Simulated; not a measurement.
# ZrF6Sn2, a composed functional: a self-consistent calculation at fixed positions

Program: an electronic-structure code (development build), plane waves with its own PAW datasets. The cell is a known structure type with other elements put in, then strained and with its atoms displaced. It was generated, and needn't be a real material.

## Input

Lengths are in Å, energies in eV and positions fractional. Keys for the starting density, mixing and convergence are left out.

```yaml
crystal:
  lattice:
    - [5.748306, 0.055772, -0.0231]
    - [-2.825853, 4.968643, 0.03333]
    - [-0.018133, 0.019742, 4.555343]
  atoms:
    - { symbol: Zr, position: [0.004235, 0.986602, 0.005361] }
    - { symbol: F, position: [0.17214, 0.833793, 0.215492] }
    - { symbol: F, position: [0.16479, 0.339913, 0.197537] }
    - { symbol: F, position: [0.659831, 0.83341, 0.188469] }
    - { symbol: F, position: [0.829301, 0.172812, 0.789695] }
    - { symbol: F, position: [0.330789, 0.152811, 0.792803] }
    - { symbol: F, position: [0.817445, 0.655592, 0.776362] }
    - { symbol: Sn, position: [0.328364, 0.659901, 0.700417] }
    - { symbol: Sn, position: [0.672629, 0.334751, 0.304806] }
kpoints:
  mp_grid: { grid: [4, 4, 4], shift: [0.0, 0.5, 0.0] }
magnetization:
  spin_polarized: false
scf:
  occupations: { method: fermi_dirac }
  lower_state_search: "off"
hamiltonian:
  pseudopotentials: { kind: paw }
  xc: { exchange: r2scan, correlation: pbe }
basis:
  ecutwfc: 500
```

## Result

- Free energy: -21133.4775 eV per cell, -2348.1642 eV per atom (its zero depends on the PAW datasets)
- Energy extrapolated to zero smearing: -21133.4097 eV per cell
- Valence electrons: 82
- k-points at the start of the run: 32
- Spin: not polarised

Electrons near each atom are the smooth valence density's integral over a sphere (radii in Å: Zr 1.40, F 0.96, Sn 1.40). The spheres may overlap, only waves up to 11 Å⁻¹ are summed, and the values aren't ionic charges.

| Atom | Electrons |
|---|---|
| Zr 1 | 11.16 |
| F 2 | 6.85 |
| F 3 | 6.79 |
| F 4 | 6.81 |
| F 5 | 6.78 |
| F 6 | 6.81 |
| F 7 | 6.79 |
| Sn 8 | 11.90 |
| Sn 9 | 11.90 |

Long-wave Fourier components of the smooth valence density, as its integral over the cell times exp(-iG·r), in electrons:

| h k l | d, Å | Re | Im |
|---|---|---|---|
| 1 0 0 | 5.024 | 3.80 | -0.06 |
| 0 1 0 | 4.996 | 3.26 | 0.58 |
| 1 -1 0 | 4.941 | 2.60 | -0.65 |
| 0 0 1 | 4.555 | 11.5 | 0.30 |
| 0 1 1 | 3.381 | 6.69 | 0.03 |
| 1 0 -1 | 3.379 | 5.64 | 0.04 |
| 1 0 1 | 3.370 | 14.3 | -1.03 |
| 1 -1 -1 | 3.368 | 15.4 | 0.64 |
| 0 1 -1 | 3.351 | 15.8 | 0.92 |
| 1 -1 1 | 3.330 | 6.54 | 1.34 |
| 1 1 0 | 2.906 | 10.5 | -1.27 |
| 2 -1 0 | 2.874 | 10.2 | -0.38 |
| 1 -2 0 | 2.858 | 10.1 | -2.93 |
| 2 0 0 | 2.512 | -18.7 | -1.04 |

This state isn't known to be the ground state.
